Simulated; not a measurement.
# Tm2Co2AlC, PBE: a self-consistent calculation at fixed positions

Program: an electronic-structure code (development build), plane waves with its own PAW datasets. The cell is a known structure type with other elements put in, then strained and with its atoms displaced. It was generated, and needn't be a real material.

## Input

Lengths are in Å, energies in eV and positions fractional. Keys for the starting density, mixing and convergence are left out.

```yaml
crystal:
  lattice:
    - [-1.953836, 2.938846, 4.216824]
    - [3.997521, 0.031965, 0.019846]
    - [2.001178, 3.026047, -4.255017]
  atoms:
    - { symbol: Tm, position: [0.187823, 0.735186, 0.789888] }
    - { symbol: Tm, position: [0.823425, 0.289964, 0.210939] }
    - { symbol: Co, position: [0.312709, 0.012576, 0.303719] }
    - { symbol: Co, position: [0.719952, 0.010123, 0.717813] }
    - { symbol: Al, position: [0.504647, 0.495889, 0.500488] }
    - { symbol: C, position: [0.988762, 0.000592, 0.009927] }
kpoints:
  mp_grid: { grid: [4, 5, 4], shift: [0.0, 0.0, 0.5] }
magnetization:
  spin_polarized: false
scf:
  occupations: { method: methfessel_paxton, width: 0.0271 }
  lower_state_search: "off"
hamiltonian:
  pseudopotentials: { kind: paw }
  xc: pbe
basis:
  ecutwfc: 420
```

## Result

- Free energy: -36864.7007 eV per cell, -6144.1168 eV per atom (its zero depends on the PAW datasets)
- Energy extrapolated to zero smearing: -36864.7010 eV per cell
- Valence electrons: 87
- k-points at the start of the run: 40
- Spin: not polarised

Electrons near each atom are the smooth valence density's integral over a sphere (radii in Å: Tm 1.40, Co 1.39, Al 1.40, C 1.06). The spheres may overlap, only waves up to 11 Å⁻¹ are summed, and the values aren't ionic charges.

| Atom | Electrons |
|---|---|
| Tm 1 | 20.89 |
| Tm 2 | 20.94 |
| Co 3 | 17.24 |
| Co 4 | 17.49 |
| Al 5 | 2.48 |
| C 6 | 4.02 |

Long-wave Fourier components of the smooth valence density, as its integral over the cell times exp(-iG·r), in electrons:

| h k l | d, Å | Re | Im |
|---|---|---|---|
| 0 0 1 | 4.910 | 3.11 | 0.31 |
| 1 0 0 | 4.851 | 9.02 | 0.61 |
| 1 0 -1 | 4.245 | 4.61 | 0.31 |
| 0 1 0 | 3.631 | 23.4 | -1.56 |
| 1 -1 -1 | 3.602 | 12.6 | 0.68 |
| 0 1 1 | 3.345 | -37.1 | 3.60 |
| 1 -1 0 | 3.296 | -36.3 | -1.02 |
| 1 0 1 | 2.982 | 12.8 | 2.49 |
| 1 1 0 | 2.629 | 19.4 | -1.42 |
| 1 -1 -2 | 2.626 | 17.5 | 0.80 |
| 0 1 -1 | 2.623 | 22.6 | -1.86 |
| 2 -1 -1 | 2.584 | 12.4 | 1.02 |
| 1 0 -2 | 2.570 | -26.8 | 0.89 |
| 2 0 -1 | 2.544 | -30.5 | 3.08 |

This state isn't known to be the ground state.
